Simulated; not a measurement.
# CuO6TeBa2, r2SCAN: a self-consistent calculation at fixed positions

Program: an electronic-structure code (development build), plane waves with its own PAW datasets. The cell matches entry 1521262 of the Crystallography Open Database, at 1.021 times its volume per atom.

## Input

Lengths are in Å, energies in eV and positions fractional. Keys for the starting density, mixing and convergence are left out.

```yaml
crystal:
  lattice:
    - [0.0, 5.629422, 0.0]
    - [5.629422, 0.0, 0.0]
    - [2.814711, 2.814711, -4.351541]
  atoms:
    - { symbol: Cu, position: [0.0, 0.0, 0.0] }
    - { symbol: O, position: [0.244, 0.263, 0.0] }
    - { symbol: O, position: [0.263, 0.756, 0.0] }
    - { symbol: O, position: [0.756, 0.737, 0.0] }
    - { symbol: O, position: [0.737, 0.244, 0.0] }
    - { symbol: Te, position: [0.5, 0.5, 0.0] }
    - { symbol: O, position: [0.281, 0.281, 0.438] }
    - { symbol: O, position: [0.719, 0.719, 0.562] }
    - { symbol: Ba, position: [0.75, 0.25, 0.5] }
    - { symbol: Ba, position: [0.25, 0.75, 0.5] }
kpoints:
  mp_grid: { grid: [4, 4, 4], shift: [0.0, 0.0, 0.0] }
magnetization:
  spin_polarized: true
  magnetic_field: 375.9
scf:
  occupations: { method: fermi_dirac, width: 0.013 }
hamiltonian:
  pseudopotentials: { kind: paw }
  xc: r2scan
basis:
  ecutwfc: 500
```

## Result

- Free energy: -28970.8448 eV per cell, -2897.0845 eV per atom (its zero depends on the PAW datasets)
- Energy extrapolated to zero smearing: -28970.8448 eV per cell
- Valence electrons: 91
- k-points at the start of the run: 36 (the crystal's symmetry wasn't imposed)
- Spin: collinear
- Total spin moment of the cell: about 1.0 μB

Electrons near each atom are the smooth valence density's integral over a sphere (radii in Å: Cu 1.40, O 0.95, Te 1.40, Ba 1.40). The spheres may overlap, only waves up to 11 Å⁻¹ are summed, and the values aren't ionic charges. The spin moments are the program's own, from other spheres that don't overlap.

| Atom | Electrons | Spin moment, μB |
|---|---|---|
| Cu 1 | 18.54 | 0.69 |
| O 2 | 5.75 | 0.06 |
| O 3 | 5.75 | 0.06 |
| O 4 | 5.75 | 0.06 |
| O 5 | 5.75 | 0.06 |
| Te 6 | 15.19 | 0.01 |
| O 7 | 5.76 | 0.04 |
| O 8 | 5.76 | 0.04 |
| Ba 9 | 7.38 | 0.00 |
| Ba 10 | 7.38 | 0.00 |

Long-wave Fourier components of the smooth valence density, as its integral over the cell times exp(-iG·r), in electrons:

| h k l | d, Å | Re | Im |
|---|---|---|---|
| 0 1 0 | 4.727 | 1.91 | 0.00 |
| 0 1 1 | 4.727 | 1.91 | 0.00 |
| 1 0 0 | 4.727 | 1.91 | 0.00 |
| 1 0 1 | 4.727 | 1.91 | 0.00 |
| 0 0 1 | 4.351 | 28.0 | 0.00 |
| 1 1 1 | 3.981 | 26.9 | 0.00 |
| 1 -1 0 | 3.981 | 26.9 | 0.00 |
| 1 1 0 | 2.937 | 21.4 | 0.00 |
| 1 1 2 | 2.937 | 21.4 | 0.00 |
| 1 -1 1 | 2.937 | 21.4 | 0.00 |
| 1 -1 -1 | 2.937 | 21.4 | 0.00 |
| 0 2 1 | 2.815 | 20.1 | 0.00 |
| 2 0 1 | 2.815 | 20.1 | 0.00 |
| 0 1 2 | 2.579 | 9.55 | 0.00 |

This state isn't known to be the ground state.
